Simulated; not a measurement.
# Bi2Au2K2, PBE: a self-consistent calculation at fixed positions

Program: an electronic-structure code (development build), plane waves with its own PAW datasets. The cell is a known structure type with other elements put in, then strained and with its atoms displaced. It was generated, and needn't be a real material.

## Input

Lengths are in Å, energies in eV and positions fractional. Keys for the starting density, mixing and convergence are left out.

```yaml
crystal:
  lattice:
    - [2.430383, 4.226371, -0.014882]
    - [-2.421571, 4.221283, -0.021936]
    - [0.013341, -0.040204, 9.204896]
  atoms:
    - { symbol: Bi, position: [0.338511, 0.347456, 0.749095] }
    - { symbol: Bi, position: [0.665607, 0.676524, 0.24359] }
    - { symbol: Au, position: [0.026709, 0.99035, 0.007071] }
    - { symbol: Au, position: [0.999762, 0.997163, 0.500074] }
    - { symbol: K, position: [0.326866, 0.329989, 0.247627] }
    - { symbol: K, position: [0.680549, 0.646577, 0.751757] }
kpoints:
  mp_grid: { grid: [4, 4, 2], shift: [0.0, 0.5, 0.0] }
magnetization:
  spin_polarized: false
scf:
  occupations: { method: fermi_dirac }
  lower_state_search: "off"
hamiltonian:
  pseudopotentials: { kind: paw }
  xc: pbe
basis:
  ecutwfc: 420
```

## Result

- Free energy: -54162.5748 eV per cell, -9027.0958 eV per atom (its zero depends on the PAW datasets)
- Energy extrapolated to zero smearing: -54162.4709 eV per cell
- Valence electrons: 86
- k-points at the start of the run: 16
- Spin: not polarised

Electrons near each atom are the smooth valence density's integral over a sphere (radii in Å: Bi 1.40, Au 1.40, K 1.40). The spheres may overlap, only waves up to 11 Å⁻¹ are summed, and the values aren't ionic charges.

| Atom | Electrons |
|---|---|
| Bi 1 | 12.82 |
| Bi 2 | 12.81 |
| Au 3 | 17.61 |
| Au 4 | 17.60 |
| K 5 | 8.06 |
| K 6 | 8.06 |

Long-wave Fourier components of the smooth valence density, as its integral over the cell times exp(-iG·r), in electrons:

| h k l | d, Å | Re | Im |
|---|---|---|---|
| 0 0 1 | 9.205 | 0.67 | -0.78 |
| 0 0 2 | 4.602 | -4.89 | -2.45 |
| 1 1 0 | 4.224 | 13.1 | -0.74 |
| 1 0 0 | 4.211 | 12.8 | -2.18 |
| 0 1 0 | 4.204 | 11.8 | 1.46 |
| 1 1 -1 | 3.852 | 6.62 | -3.58 |
| 0 1 -1 | 3.834 | -7.04 | 3.61 |
| 1 0 -1 | 3.832 | -6.36 | -1.42 |
| 1 0 1 | 3.827 | 5.45 | -2.58 |
| 1 1 1 | 3.826 | -7.32 | -0.70 |
| 0 1 1 | 3.814 | 6.48 | -1.66 |
| 1 1 -2 | 3.126 | 37.4 | -0.86 |
| 0 1 -2 | 3.114 | 37.7 | 1.48 |
| 1 0 -2 | 3.110 | 36.8 | -1.51 |

This state isn't known to be the ground state.
